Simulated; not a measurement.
# Cl8Rh2Ag4, PBE: a self-consistent calculation at fixed positions

Program: an electronic-structure code (development build), plane waves with its own PAW datasets. The cell is a known structure type with other elements put in, at an estimated volume. It was generated, and needn't be a real material.

## Input

Lengths are in Å, energies in eV and positions fractional. Keys for the starting density, mixing and convergence are left out.

```yaml
crystal:
  lattice:
    - [4.984823, 3.978273, 0.0]
    - [4.984823, -3.978273, 0.0]
    - [0.0, 0.0, -7.983228]
  atoms:
    - { symbol: Cl, position: [0.7716, 0.7716, 0.0] }
    - { symbol: Cl, position: [0.7284, 0.7284, 0.5] }
    - { symbol: Cl, position: [0.2284, 0.2284, 0.0] }
    - { symbol: Cl, position: [0.2716, 0.2716, 0.5] }
    - { symbol: Rh, position: [0.0, 0.0, 0.0] }
    - { symbol: Rh, position: [0.5, 0.5, 0.5] }
    - { symbol: Ag, position: [0.9777, 0.5223, 0.75] }
    - { symbol: Ag, position: [0.5223, 0.9777, 0.25] }
    - { symbol: Ag, position: [0.0223, 0.4777, 0.25] }
    - { symbol: Ag, position: [0.4777, 0.0223, 0.75] }
    - { symbol: Cl, position: [0.815, 0.185, 0.794] }
    - { symbol: Cl, position: [0.685, 0.315, 0.294] }
    - { symbol: Cl, position: [0.185, 0.815, 0.206] }
    - { symbol: Cl, position: [0.315, 0.685, 0.706] }
kpoints:
  mp_grid: { grid: [3, 3, 3], shift: [0.0, 0.0, 0.0] }
magnetization:
  spin_polarized: false
scf:
  occupations: { method: fermi_dirac, width: 0.0879 }
  lower_state_search: "off"
hamiltonian:
  pseudopotentials: { kind: paw }
  xc: pbe
basis:
  ecutwfc: 420
```

## Result

- Free energy: -51808.4287 eV per cell, -3700.6021 eV per atom (its zero depends on the PAW datasets)
- Energy extrapolated to zero smearing: -51808.2321 eV per cell
- Valence electrons: 166
- k-points at the start of the run: 8
- Spin: not polarised

Electrons near each atom are the smooth valence density's integral over a sphere (radii in Å: Cl 1.28, Rh 1.40, Ag 1.40). The spheres may overlap, only waves up to 11 Å⁻¹ are summed, and the values aren't ionic charges.

| Atom | Electrons |
|---|---|
| Cl 1 | 6.27 |
| Cl 2 | 6.27 |
| Cl 3 | 6.27 |
| Cl 4 | 6.27 |
| Rh 5 | 16.52 |
| Rh 6 | 16.52 |
| Ag 7 | 17.89 |
| Ag 8 | 17.89 |
| Ag 9 | 17.89 |
| Ag 10 | 17.89 |
| Cl 11 | 6.32 |
| Cl 12 | 6.32 |
| Cl 13 | 6.32 |
| Cl 14 | 6.32 |

Long-wave Fourier components of the smooth valence density, as its integral over the cell times exp(-iG·r), in electrons:

| h k l | d, Å | Re | Im |
|---|---|---|---|
| 1 1 0 | 4.985 | -35.3 | 0.00 |
| 0 1 1 | 4.906 | 33.3 | 0.00 |
| 0 1 -1 | 4.906 | 33.3 | 0.00 |
| 1 0 1 | 4.906 | 33.3 | 0.00 |
| 1 0 -1 | 4.906 | 33.3 | 0.00 |
| 0 0 2 | 3.992 | -30.9 | 0.00 |
| 1 -1 0 | 3.978 | -25.5 | 0.00 |
| 1 -1 1 | 3.561 | 3.61 | 0.00 |
| 1 -1 -1 | 3.561 | -3.61 | 0.00 |
| 0 1 2 | 3.359 | 7.69 | 0.00 |
| 0 1 -2 | 3.359 | -7.69 | 0.00 |
| 1 0 2 | 3.359 | -7.69 | 0.00 |
| 1 0 -2 | 3.359 | 7.69 | 0.00 |
| 1 1 2 | 3.116 | 47.4 | 0.00 |

This state isn't known to be the ground state.
